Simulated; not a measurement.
# Rb2Au2Se2, a composed functional: a self-consistent calculation at fixed positions

Program: an electronic-structure code (development build), plane waves with its own PAW datasets. The cell is a known structure type with other elements put in, at an estimated volume. It was generated, and needn't be a real material.

## Input

Lengths are in Å, energies in eV and positions fractional. Keys for the starting density, mixing and convergence are left out.

```yaml
crystal:
  lattice:
    - [3.399799, 4.1577, 0.0]
    - [3.399799, -4.1577, 0.0]
    - [0.0, 0.0, -6.755558]
  atoms:
    - { symbol: Rb, position: [0.3753, 0.6247, 0.75] }
    - { symbol: Rb, position: [0.6247, 0.3753, 0.25] }
    - { symbol: Au, position: [0.0, 0.0, 0.0] }
    - { symbol: Au, position: [0.0, 0.0, 0.5] }
    - { symbol: Se, position: [0.8, 0.2, 0.75] }
    - { symbol: Se, position: [0.2, 0.8, 0.25] }
kpoints:
  mp_grid: { grid: [2, 2, 2], shift: [0, 0, 0] }
magnetization:
  spin_polarized: false
scf:
  occupations: { method: fermi_dirac }
hamiltonian:
  pseudopotentials: { kind: paw }
  xc: { exchange: pbe, correlation: pbe, exx: { coeff: 0.318 } }
basis:
  ecutwfc: 420
```

## Result

The hybrid ran on the mesh above. Its free energy and density were then corrected to a 4×4×3 mesh, by adding the change that a PBE run showed between the two meshes.

- Free energy: -43786.0711 eV per cell, -7297.6785 eV per atom (its zero depends on the PAW datasets)
- Valence electrons: 88
- k-points at the start of the run: 6
- Spin: not polarised

Electrons near each atom are the smooth valence density's integral over a sphere (radii in Å: Rb 1.40, Au 1.40, Se 1.40). The spheres may overlap, only waves up to 11 Å⁻¹ are summed, and the values aren't ionic charges.

| Atom | Electrons |
|---|---|
| Rb 1 | 7.46 |
| Rb 2 | 7.46 |
| Au 3 | 17.99 |
| Au 4 | 17.99 |
| Se 5 | 15.29 |
| Se 6 | 15.29 |

Long-wave Fourier components of the smooth valence density, as its integral over the cell times exp(-iG·r), in electrons:

| h k l | d, Å | Re | Im |
|---|---|---|---|
| 1 0 0 | 5.264 | 31.5 | 0.00 |
| 0 1 0 | 5.264 | 31.5 | 0.00 |
| 1 -1 0 | 4.158 | 8.16 | 0.00 |
| 0 1 1 | 4.152 | 16.5 | 0.00 |
| 0 1 -1 | 4.152 | -16.5 | 0.00 |
| 1 0 1 | 4.152 | -16.5 | 0.00 |
| 1 0 -1 | 4.152 | 16.5 | 0.00 |
| 1 -1 1 | 3.541 | -24.1 | 0.00 |
| 1 -1 -1 | 3.541 | 24.1 | 0.00 |
| 1 1 0 | 3.400 | 58.7 | 0.00 |
| 0 0 2 | 3.378 | -7.37 | 0.00 |
| 1 0 2 | 2.843 | 21.5 | 0.00 |
| 1 0 -2 | 2.843 | 21.5 | 0.00 |
| 0 1 2 | 2.843 | 21.5 | 0.00 |

This state isn't known to be the ground state.
